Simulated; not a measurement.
# TiLaF4, B3LYP5: a self-consistent calculation at fixed positions

Program: an electronic-structure code (development build), plane waves with its own PAW datasets. The cell is a crystal's, with a point defect. It was generated, and needn't be a real material.

## Input

Lengths are in Å, energies in eV and positions fractional. Keys for the starting density, mixing and convergence are left out.

```yaml
crystal:
  lattice:
    - [-2.835286, 5.651543, 2.817872]
    - [2.838801, -0.00636, 2.834107]
    - [2.82537, 2.817278, 0.007071]
  atoms:
    - { symbol: Ti, position: [0.956617, 0.03583, 0.018755], spin: 1.0 }
    - { symbol: La, position: [0.457584, 0.432104, 0.016396] }
    - { symbol: F, position: [0.141024, 0.338965, 0.266842] }
    - { symbol: F, position: [0.592877, 0.848012, 0.326783] }
    - { symbol: F, position: [0.361553, 0.124637, 0.737936] }
    - { symbol: F, position: [0.899461, 0.750754, 0.640522] }
kpoints:
  mp_grid: { grid: [3, 5, 6], shift: [0, 0, 0] }
magnetization:
  spin_polarized: true
scf:
  occupations: { method: gaussian, width: 0.0494 }
hamiltonian:
  pseudopotentials: { kind: paw }
  xc: b3lyp5
basis:
  ecutwfc: 420
```

## Result

- Free energy: -12008.7486 eV per cell, -2001.4581 eV per atom (its zero depends on the PAW datasets)
- Energy extrapolated to zero smearing: -12008.7484 eV per cell
- Valence electrons: 51
- k-points at the start of the run: 46
- Spin: collinear
- Total spin moment of the cell: about 3.0 μB

Electrons near each atom are the smooth valence density's integral over a sphere (radii in Å: Ti 1.40, La 1.40, F 0.96). The spheres may overlap, only waves up to 11 Å⁻¹ are summed, and the values aren't ionic charges. The spin moments are the program's own, from other spheres that don't overlap.

| Atom | Electrons | Spin moment, μB |
|---|---|---|
| Ti 1 | 10.67 | 1.53 |
| La 2 | 8.38 | 0.06 |
| F 3 | 6.80 | 0.03 |
| F 4 | 6.80 | 0.04 |
| F 5 | 6.81 | 0.02 |
| F 6 | 6.75 | 0.05 |

Long-wave Fourier components of the smooth valence density, as its integral over the cell times exp(-iG·r), in electrons:

| h k l | d, Å | Re | Im |
|---|---|---|---|
| 1 0 0 | 6.525 | 1.79 | -1.97 |
| 0 1 0 | 3.416 | 7.76 | -2.29 |
| 0 1 1 | 3.414 | 0.18 | -5.13 |
| 1 0 1 | 3.401 | 2.41 | -1.91 |
| 1 -1 0 | 3.275 | 17.0 | 3.77 |
| 1 1 1 | 3.265 | 11.7 | 2.23 |
| 2 0 0 | 3.263 | 12.5 | 6.65 |
| 0 0 1 | 3.254 | 5.04 | -2.03 |
| 1 -1 -1 | 2.831 | -11.1 | 2.70 |
| 1 1 0 | 2.826 | -8.83 | 3.98 |
| 2 0 1 | 2.823 | -10.8 | 3.23 |
| 2 -1 0 | 2.602 | 4.37 | 3.05 |
| 2 1 1 | 2.593 | 2.52 | -3.78 |
| 1 0 -1 | 2.587 | 2.45 | -1.52 |

This state isn't known to be the ground state. A hybrid can settle in a wrong state on a partly filled d or f shell, so these values are doubtful.
